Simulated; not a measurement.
# Sr2Hg2Si2Se8, r2SCAN: a self-consistent calculation at fixed positions

Program: an electronic-structure code (development build), plane waves with its own PAW datasets. The cell is a known structure type with other elements put in, at an estimated volume. It was generated, and needn't be a real material.

## Input

Lengths are in Å, energies in eV and positions fractional. Keys for the starting density, mixing and convergence are left out.

```yaml
crystal:
  lattice:
    - [-11.241885, 0.0, 0.0]
    - [0.0, -5.510072, 3.338455]
    - [0.0, 5.510072, 3.338455]
  atoms:
    - { symbol: Sr, position: [0.0, 0.99968, 0.99968] }
    - { symbol: Sr, position: [0.5, 0.99968, 0.99968] }
    - { symbol: Hg, position: [0.75, 0.60214, 0.26426] }
    - { symbol: Hg, position: [0.25, 0.26426, 0.60214] }
    - { symbol: Si, position: [0.75, 0.26324, 0.69656] }
    - { symbol: Si, position: [0.25, 0.69656, 0.26324] }
    - { symbol: Se, position: [0.41699, 0.92513, 0.46627] }
    - { symbol: Se, position: [0.58301, 0.46627, 0.92513] }
    - { symbol: Se, position: [0.08301, 0.92513, 0.46627] }
    - { symbol: Se, position: [0.91699, 0.46627, 0.92513] }
    - { symbol: Se, position: [0.75, 0.89248, 0.69392] }
    - { symbol: Se, position: [0.25, 0.69392, 0.89248] }
    - { symbol: Se, position: [0.75, 0.18434, 0.30746] }
    - { symbol: Se, position: [0.25, 0.30746, 0.18434] }
kpoints:
  mp_grid: { grid: [2, 3, 3], shift: [0.0, 0.0, 0.0] }
magnetization:
  spin_polarized: false
scf:
  occupations: { method: fermi_dirac }
  lower_state_search: "off"
hamiltonian:
  pseudopotentials: { kind: paw }
  xc: r2scan
basis:
  ecutwfc: 500
```

## Result

- Free energy: -79882.7586 eV per cell, -5705.9113 eV per atom (its zero depends on the PAW datasets)
- Energy extrapolated to zero smearing: -79882.7586 eV per cell
- Valence electrons: 196
- k-points at the start of the run: 8
- Spin: not polarised

Electrons near each atom are the smooth valence density's integral over a sphere (radii in Å: Sr 1.40, Hg 1.40, Si 1.40, Se 1.40). The spheres may overlap, only waves up to 11 Å⁻¹ are summed, and the values aren't ionic charges.

| Atom | Electrons |
|---|---|
| Sr 1 | 7.90 |
| Sr 2 | 7.90 |
| Hg 3 | 18.57 |
| Hg 4 | 18.57 |
| Si 5 | 3.39 |
| Si 6 | 3.39 |
| Se 7 | 15.06 |
| Se 8 | 15.06 |
| Se 9 | 15.06 |
| Se 10 | 15.06 |
| Se 11 | 15.12 |
| Se 12 | 15.12 |
| Se 13 | 15.09 |
| Se 14 | 15.09 |

Long-wave Fourier components of the smooth valence density, as its integral over the cell times exp(-iG·r), in electrons:

| h k l | d, Å | Re | Im |
|---|---|---|---|
| 0 0 1 | 5.710 | 3.00 | -4.15 |
| 0 1 0 | 5.710 | 3.00 | -4.15 |
| 2 0 0 | 5.621 | -52.9 | 0.00 |
| 0 1 -1 | 5.510 | -33.3 | 0.00 |
| 1 0 1 | 5.091 | 8.77 | 11.0 |
| 1 0 -1 | 5.091 | -8.77 | 11.0 |
| 1 1 0 | 5.091 | -8.77 | -11.0 |
| 1 -1 0 | 5.091 | 8.77 | -11.0 |
| 1 1 -1 | 4.948 | 26.0 | 0.00 |
| 1 -1 1 | 4.948 | -26.0 | 0.00 |
| 2 0 1 | 4.006 | 19.0 | 13.0 |
| 2 0 -1 | 4.006 | 19.0 | -13.0 |
| 2 1 0 | 4.006 | 19.0 | 13.0 |
| 2 -1 0 | 4.006 | 19.0 | -13.0 |

This state isn't known to be the ground state.
